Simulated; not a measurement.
# NiO2Cd2, PBE: a self-consistent calculation at fixed positions

Program: an electronic-structure code (development build), plane waves with its own PAW datasets. The cell is a known structure type with other elements put in, at an estimated volume. It was generated, and needn't be a real material.

## Input

Lengths are in Å, energies in eV and positions fractional. Keys for the starting density, mixing and convergence are left out.

```yaml
crystal:
  lattice:
    - [0.0, 3.044782, 0.0]
    - [2.636882, -1.522391, 0.0]
    - [-0.878954, 1.522391, -8.388375]
  atoms:
    - { symbol: Ni, position: [0.0, 0.0, 0.0] }
    - { symbol: O, position: [0.3894, 0.6521, 0.8733] }
    - { symbol: O, position: [0.6106, 0.3479, 0.1267] }
    - { symbol: Cd, position: [0.7911, 0.22333, 0.64113] }
    - { symbol: Cd, position: [0.2089, 0.77667, 0.35887] }
kpoints:
  mp_grid: { grid: [7, 7, 2], shift: [0.0, 0.0, 0.5] }
magnetization:
  spin_polarized: false
scf:
  occupations: { method: gaussian, width: 0.0373 }
  lower_state_search: "off"
hamiltonian:
  pseudopotentials: { kind: paw }
  xc: pbe
basis:
  ecutwfc: 420
```

## Result

- Free energy: -23480.8271 eV per cell, -4696.1654 eV per atom (its zero depends on the PAW datasets)
- Energy extrapolated to zero smearing: -23480.8255 eV per cell
- Valence electrons: 70
- k-points at the start of the run: 49
- Spin: not polarised

Electrons near each atom are the smooth valence density's integral over a sphere (radii in Å: Ni 1.38, O 0.95, Cd 1.40). The spheres may overlap, only waves up to 11 Å⁻¹ are summed, and the values aren't ionic charges.

| Atom | Electrons |
|---|---|
| Ni 1 | 17.81 |
| O 2 | 5.54 |
| O 3 | 5.54 |
| Cd 4 | 18.72 |
| Cd 5 | 18.72 |

Long-wave Fourier components of the smooth valence density, as its integral over the cell times exp(-iG·r), in electrons:

| h k l | d, Å | Re | Im |
|---|---|---|---|
| 0 0 1 | 8.388 | 1.53 | 0.00 |
| 0 0 2 | 4.194 | 8.69 | 0.00 |
| 0 0 3 | 2.796 | 29.4 | 0.00 |
| 0 1 0 | 2.623 | 12.0 | 0.00 |
| 1 0 0 | 2.623 | 12.7 | 0.00 |
| 1 -1 1 | 2.623 | 12.7 | 0.00 |
| 0 1 -1 | 2.581 | -6.94 | 0.00 |
| 1 0 1 | 2.581 | -9.97 | 0.00 |
| 1 -1 0 | 2.581 | -9.97 | 0.00 |
| 0 1 1 | 2.432 | 19.6 | 0.00 |
| 1 0 -1 | 2.432 | 17.9 | 0.00 |
| 1 -1 2 | 2.432 | 17.9 | 0.00 |
| 0 1 -2 | 2.336 | 38.1 | 0.00 |
| 1 0 2 | 2.336 | 36.1 | 0.00 |

This state isn't known to be the ground state.
